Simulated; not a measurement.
# Cs2Er2Zn2Te6, PBE: a self-consistent calculation at fixed positions

Program: an electronic-structure code (development build), plane waves with its own PAW datasets. The cell is strained, with displaced atoms. It was generated, and needn't be a real material.

## Input

Lengths are in Å, energies in eV and positions fractional. Keys for the starting density, mixing and convergence are left out.

```yaml
crystal:
  lattice:
    - [4.278221, -0.010392, -0.021064]
    - [2.159017, -8.336031, -0.016764]
    - [0.055718, -0.008606, -11.37539]
  atoms:
    - { symbol: Cs, position: [0.72341, 0.52124, 0.750417] }
    - { symbol: Cs, position: [0.258238, 0.48788, 0.246106] }
    - { symbol: Er, position: [0.008939, 0.002673, 0.00374] }
    - { symbol: Er, position: [0.009386, 0.992249, 0.499877] }
    - { symbol: Zn, position: [0.454124, 0.082422, 0.751534] }
    - { symbol: Zn, position: [0.524986, 0.916565, 0.247362] }
    - { symbol: Te, position: [0.384214, 0.249049, 0.947049] }
    - { symbol: Te, position: [0.614991, 0.758091, 0.440631] }
    - { symbol: Te, position: [0.618934, 0.764427, 0.053442] }
    - { symbol: Te, position: [0.387896, 0.252668, 0.56158] }
    - { symbol: Te, position: [0.055153, 0.877732, 0.751354] }
    - { symbol: Te, position: [0.94866, 0.112158, 0.256123] }
kpoints:
  mp_grid: { grid: [4, 2, 2], shift: [0.0, 0.5, 0.0] }
magnetization:
  spin_polarized: false
scf:
  occupations: { method: fermi_dirac }
  lower_state_search: "off"
hamiltonian:
  pseudopotentials: { kind: paw }
  xc: pbe
basis:
  ecutwfc: 420
```

## Result

- Free energy: -84043.4649 eV per cell, -7003.6221 eV per atom (its zero depends on the PAW datasets)
- Energy extrapolated to zero smearing: -84042.8778 eV per cell
- Valence electrons: 182
- k-points at the start of the run: 8
- Spin: not polarised

Electrons near each atom are the smooth valence density's integral over a sphere (radii in Å: Cs 1.40, Er 1.40, Zn 1.40, Te 1.40). The spheres may overlap, only waves up to 11 Å⁻¹ are summed, and the values aren't ionic charges.

| Atom | Electrons |
|---|---|
| Cs 1 | 6.70 |
| Cs 2 | 6.70 |
| Er 3 | 20.02 |
| Er 4 | 20.01 |
| Zn 5 | 11.26 |
| Zn 6 | 11.36 |
| Te 7 | 14.20 |
| Te 8 | 14.24 |
| Te 9 | 14.25 |
| Te 10 | 14.18 |
| Te 11 | 14.23 |
| Te 12 | 14.26 |

Long-wave Fourier components of the smooth valence density, as its integral over the cell times exp(-iG·r), in electrons:

| h k l | d, Å | Re | Im |
|---|---|---|---|
| 0 0 1 | 11.375 | 0.55 | -0.33 |
| 0 1 0 | 8.331 | 69.4 | 1.76 |
| 0 1 1 | 6.726 | 10.9 | -2.73 |
| 0 1 -1 | 6.716 | -9.70 | 0.81 |
| 0 0 2 | 5.688 | 18.2 | -0.36 |
| 0 1 2 | 4.700 | 10.9 | -0.15 |
| 0 1 -2 | 4.694 | 13.0 | -0.38 |
| 0 2 0 | 4.165 | 8.56 | 4.37 |
| 1 1 0 | 4.148 | 5.06 | -0.73 |
| 1 0 0 | 4.139 | 1.21 | -3.22 |
| 0 2 1 | 3.913 | -3.55 | -3.24 |
| 1 1 1 | 3.910 | -18.9 | -0.74 |
| 0 2 -1 | 3.909 | 3.54 | 0.83 |
| 1 0 1 | 3.901 | 12.8 | -1.20 |

This state isn't known to be the ground state.
